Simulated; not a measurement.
# Cr2F6, r2SCAN: a self-consistent calculation at fixed positions

Program: an electronic-structure code (development build), plane waves with its own PAW datasets. The cell matches entry 2102654 of the Crystallography Open Database, at 0.961 times its volume per atom.

## Input

Lengths are in Å, energies in eV and positions fractional. Keys for the starting density, mixing and convergence are left out.

```yaml
crystal:
  lattice:
    - [2.39751375, 1.38420612, 4.35262743]
    - [-2.39751375, 1.38420612, 4.35262743]
    - [0.0, -2.76841223, 4.35262743]
  atoms:
    - { symbol: Cr, position: [0.0, 0.0, 0.0], spin: 3.0 }
    - { symbol: Cr, position: [0.5, 0.5, 0.5], spin: -3.0 }
    - { symbol: F, position: [0.8838, 0.6162, 0.25] }
    - { symbol: F, position: [0.25, 0.8838, 0.6162] }
    - { symbol: F, position: [0.6162, 0.25, 0.8838] }
    - { symbol: F, position: [0.1162, 0.3838, 0.75] }
    - { symbol: F, position: [0.75, 0.1162, 0.3838] }
    - { symbol: F, position: [0.3838, 0.75, 0.1162] }
kpoints:
  mp_grid: { grid: [5, 5, 5], shift: [0.0, 0.0, 0.0] }
magnetization:
  spin_polarized: true
scf:
  occupations: { method: fermi_dirac }
hamiltonian:
  pseudopotentials: { kind: paw }
  xc: r2scan
basis:
  ecutwfc: 500
```

## Result

- Free energy: -11631.2618 eV per cell, -1453.9077 eV per atom (its zero depends on the PAW datasets)
- Energy extrapolated to zero smearing: -11631.2618 eV per cell
- Valence electrons: 70
- k-points at the start of the run: 23
- Spin: collinear
- Total spin moment of the cell: about 0.0 μB

Electrons near each atom are the smooth valence density's integral over a sphere (radii in Å: Cr 1.40, F 0.96). The spheres may overlap, only waves up to 11 Å⁻¹ are summed, and the values aren't ionic charges. The spin moments are the program's own, from other spheres that don't overlap.

| Atom | Electrons | Spin moment, μB |
|---|---|---|
| Cr 1 | 14.60 | 2.33 |
| Cr 2 | 14.60 | -2.33 |
| F 3 | 6.81 | 0.00 |
| F 4 | 6.81 | 0.00 |
| F 5 | 6.81 | 0.00 |
| F 6 | 6.81 | 0.00 |
| F 7 | 6.81 | 0.00 |
| F 8 | 6.81 | 0.00 |

Long-wave Fourier components of the smooth valence density, as its integral over the cell times exp(-iG·r), in electrons:

| h k l | d, Å | Re | Im |
|---|---|---|---|
| 1 1 0 | 3.504 | 23.9 | 0.00 |
| 0 1 1 | 3.504 | 23.9 | 0.00 |
| 1 0 1 | 3.504 | 23.9 | 0.00 |
| 1 2 1 | 2.566 | 13.2 | 0.00 |
| 2 1 1 | 2.566 | 13.2 | 0.00 |
| 1 1 2 | 2.566 | 13.2 | 0.00 |
| 1 -1 0 | 2.397 | 2.05 | 0.00 |
| 0 1 -1 | 2.397 | 2.05 | 0.00 |
| 1 0 -1 | 2.397 | 2.05 | 0.00 |
| 2 2 2 | 2.176 | -11.7 | 0.00 |
| 0 2 1 | 2.100 | -20.9 | 0.00 |
| 1 2 0 | 2.100 | 20.9 | 0.00 |
| 2 1 0 | 2.100 | -20.9 | 0.00 |
| 0 1 2 | 2.100 | 20.9 | 0.00 |

This state isn't known to be the ground state.
